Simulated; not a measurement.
# CuZr2Sb3, r2SCAN: a self-consistent calculation at fixed positions

Program: an electronic-structure code (development build), plane waves with its own PAW datasets. The cell matches entry 1526689 of the Crystallography Open Database, at 0.992 times its volume per atom.

## Input

Lengths are in Å, energies in eV and positions fractional. Keys for the starting density, mixing and convergence are left out.

```yaml
crystal:
  lattice:
    - [3.929504, 0.0, 0.0]
    - [0.0, 3.929504, 0.0]
    - [0.0, 0.0, 8.673051]
  atoms:
    - { symbol: Cu, position: [0.0, 0.0, 0.0] }
    - { symbol: Zr, position: [0.0, 0.5, 0.7365] }
    - { symbol: Zr, position: [0.5, 0.0, 0.2635] }
    - { symbol: Sb, position: [0.5, 0.5, 0.0] }
    - { symbol: Sb, position: [0.0, 0.5, 0.3835] }
    - { symbol: Sb, position: [0.5, 0.0, 0.6165] }
kpoints:
  mp_grid: { grid: [5, 5, 2], shift: [0.5, 0.5, 0.5] }
magnetization:
  spin_polarized: false
scf:
  occupations: { method: gaussian, width: 0.0904 }
  lower_state_search: "off"
hamiltonian:
  pseudopotentials: { kind: paw }
  xc: r2scan
basis:
  ecutwfc: 500
```

## Result

- Free energy: -34521.8488 eV per cell, -5753.6415 eV per atom (its zero depends on the PAW datasets)
- Energy extrapolated to zero smearing: -34521.8432 eV per cell
- Valence electrons: 88
- k-points at the start of the run: 6
- Spin: not polarised

Electrons near each atom are the smooth valence density's integral over a sphere (radii in Å: Cu 1.40, Zr 1.40, Sb 1.40). The spheres may overlap, only waves up to 11 Å⁻¹ are summed, and the values aren't ionic charges.

| Atom | Electrons |
|---|---|
| Cu 1 | 18.48 |
| Zr 2 | 9.97 |
| Zr 3 | 9.97 |
| Sb 4 | 13.22 |
| Sb 5 | 13.25 |
| Sb 6 | 13.25 |

Long-wave Fourier components of the smooth valence density, as its integral over the cell times exp(-iG·r), in electrons:

| h k l | d, Å | Re | Im |
|---|---|---|---|
| 0 0 1 | 8.673 | 9.67 | 0.00 |
| 0 0 2 | 4.337 | 14.1 | 0.00 |
| 0 1 0 | 3.929 | 5.29 | 0.00 |
| 1 0 0 | 3.929 | 5.29 | 0.00 |
| 0 1 1 | 3.579 | 5.47 | -0.42 |
| 0 1 -1 | 3.579 | 5.47 | 0.42 |
| 1 0 1 | 3.579 | 5.47 | 0.42 |
| 1 0 -1 | 3.579 | 5.47 | -0.42 |
| 0 1 2 | 2.912 | 5.75 | -15.3 |
| 0 1 -2 | 2.912 | 5.75 | 15.3 |
| 1 0 2 | 2.912 | 5.75 | 15.3 |
| 1 0 -2 | 2.912 | 5.75 | -15.3 |
| 0 0 3 | 2.891 | 36.0 | 0.00 |
| 1 1 0 | 2.779 | -4.85 | 0.00 |

This state isn't known to be the ground state.
